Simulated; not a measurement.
# Ir6Hf2B8, r2SCAN: a self-consistent calculation at fixed positions

Program: an electronic-structure code (development build), plane waves with its own PAW datasets. The cell matches entry 2105436 of the Crystallography Open Database, at 0.971 times its volume per atom.

## Input

Lengths are in Å, energies in eV and positions fractional. Keys for the starting density, mixing and convergence are left out.

```yaml
crystal:
  lattice:
    - [7.474666, 0.0, 0.0]
    - [-3.737333, 6.473251, 0.0]
    - [0.0, 0.0, 3.453121]
  atoms:
    - { symbol: Ir, position: [0.0734, 0.3285, 0.25] }
    - { symbol: Ir, position: [0.7449, 0.0734, 0.75] }
    - { symbol: Ir, position: [0.6715, 0.7449, 0.25] }
    - { symbol: Ir, position: [0.9266, 0.6715, 0.75] }
    - { symbol: Ir, position: [0.2551, 0.9266, 0.25] }
    - { symbol: Ir, position: [0.3285, 0.2551, 0.75] }
    - { symbol: Hf, position: [0.3333, 0.6667, 0.75] }
    - { symbol: Hf, position: [0.6666, 0.3333, 0.25] }
    - { symbol: B, position: [0.0, 0.0, 0.0] }
    - { symbol: B, position: [0.0, 0.0, 0.5] }
    - { symbol: B, position: [0.395, 0.439, 0.25] }
    - { symbol: B, position: [0.956, 0.395, 0.75] }
    - { symbol: B, position: [0.561, 0.956, 0.25] }
    - { symbol: B, position: [0.605, 0.561, 0.75] }
    - { symbol: B, position: [0.044, 0.605, 0.25] }
    - { symbol: B, position: [0.439, 0.044, 0.75] }
kpoints:
  mp_grid: { grid: [3, 3, 5], shift: [0.0, 0.0, 0.0] }
magnetization:
  spin_polarized: false
scf:
  occupations: { method: methfessel_paxton, width: 0.0511 }
  lower_state_search: "off"
hamiltonian:
  pseudopotentials: { kind: paw }
  xc: r2scan
basis:
  ecutwfc: 500
```

## Result

- Free energy: -104419.3307 eV per cell, -6526.2082 eV per atom (its zero depends on the PAW datasets)
- Energy extrapolated to zero smearing: -104419.3309 eV per cell
- Valence electrons: 178
- k-points at the start of the run: 15
- Spin: not polarised

Electrons near each atom are the smooth valence density's integral over a sphere (radii in Å: Ir 1.40, Hf 1.40, B 1.15). The spheres may overlap, only waves up to 11 Å⁻¹ are summed, and the values aren't ionic charges.

| Atom | Electrons |
|---|---|
| Ir 1 | 16.65 |
| Ir 2 | 16.65 |
| Ir 3 | 16.65 |
| Ir 4 | 16.65 |
| Ir 5 | 16.65 |
| Ir 6 | 16.65 |
| Hf 7 | 24.21 |
| Hf 8 | 24.21 |
| B 9 | 3.23 |
| B 10 | 3.23 |
| B 11 | 3.39 |
| B 12 | 3.39 |
| B 13 | 3.39 |
| B 14 | 3.39 |
| B 15 | 3.39 |
| B 16 | 3.39 |

Long-wave Fourier components of the smooth valence density, as the integral over the cell of the density times exp(-iG·r), in electrons:

| h k l | d, Å | Re | Im |
|---|---|---|---|
| 0 1 0 | 6.473 | -10.6 | 0.00 |
| 1 0 0 | 6.473 | -10.6 | -0.01 |
| 1 -1 0 | 6.473 | -10.6 | -0.01 |
| 1 1 0 | 3.737 | 8.93 | 0.01 |
| 1 -2 0 | 3.737 | 8.93 | 0.01 |
| 2 -1 0 | 3.737 | 8.93 | 0.02 |
| 0 2 0 | 3.237 | -29.8 | 0.00 |
| 2 0 0 | 3.237 | -29.8 | -0.01 |
| 2 -2 0 | 3.237 | -29.8 | -0.01 |
| 0 1 1 | 3.047 | -17.5 | 0.00 |
| 0 1 -1 | 3.047 | 17.5 | 0.00 |
| 1 0 1 | 3.047 | 17.5 | 0.01 |
| 1 0 -1 | 3.047 | -17.5 | -0.01 |
| 1 -1 1 | 3.047 | -17.5 | -0.01 |

This state isn't known to be the ground state.
